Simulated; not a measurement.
# PdHfO2, PBE: a self-consistent calculation at fixed positions

Program: an electronic-structure code (development build), plane waves with its own PAW datasets. The cell is a known structure type with other elements put in, then strained and with its atoms displaced. It was generated, and needn't be a real material.

## Input

Lengths are in Å, energies in eV and positions fractional. Keys for the starting density, mixing and convergence are left out.

```yaml
crystal:
  lattice:
    - [1.541451, 2.688912, -0.039495]
    - [-1.551306, 2.694602, -0.031028]
    - [-0.014453, -1.879801, 6.579905]
  atoms:
    - { symbol: Pd, position: [0.891298, 0.075717, 0.007907] }
    - { symbol: Hf, position: [0.545679, 0.489777, 0.479784] }
    - { symbol: O, position: [0.153139, 0.157507, 0.3462] }
    - { symbol: O, position: [0.913898, 0.844536, 0.627039] }
kpoints:
  mp_grid: { grid: [7, 7, 3], shift: [0.5, 0.5, 0.0] }
magnetization:
  spin_polarized: false
scf:
  occupations: { method: fermi_dirac }
  lower_state_search: "off"
hamiltonian:
  pseudopotentials: { kind: paw }
  xc: pbe
basis:
  ecutwfc: 420
```

## Result

- Free energy: -23831.0948 eV per cell, -5957.7737 eV per atom (its zero depends on the PAW datasets)
- Energy extrapolated to zero smearing: -23831.0777 eV per cell
- Valence electrons: 56
- k-points at the start of the run: 74
- Spin: not polarised

Electrons near each atom are the smooth valence density's integral over a sphere (radii in Å: Pd 1.40, Hf 1.40, O 0.95). The spheres may overlap, only waves up to 11 Å⁻¹ are summed, and the values aren't ionic charges.

| Atom | Electrons |
|---|---|
| Pd 1 | 17.02 |
| Hf 2 | 25.08 |
| O 3 | 5.94 |
| O 4 | 5.87 |

Long-wave Fourier components of the smooth valence density, as its integral over the cell times exp(-iG·r), in electrons:

| h k l | d, Å | Re | Im |
|---|---|---|---|
| 0 0 1 | 6.555 | -14.0 | -4.36 |
| 0 0 2 | 3.277 | 28.6 | 3.04 |
| 1 1 -1 | 2.676 | 2.02 | 6.03 |
| 0 1 0 | 2.658 | -2.06 | -5.85 |
| 1 0 0 | 2.646 | -1.28 | 9.82 |
| 0 1 -1 | 2.596 | 27.3 | -5.43 |
| 1 0 -1 | 2.595 | 22.4 | 0.38 |
| 1 1 0 | 2.579 | 23.8 | -1.05 |
| 1 1 -2 | 2.387 | 15.3 | -1.21 |
| 0 1 1 | 2.349 | 14.8 | -2.45 |
| 1 0 1 | 2.334 | 14.3 | 4.07 |
| 1 0 -2 | 2.232 | -10.9 | 15.3 |
| 0 1 -2 | 2.227 | -11.9 | 0.56 |
| 1 1 1 | 2.194 | -9.49 | 3.21 |

This state isn't known to be the ground state.
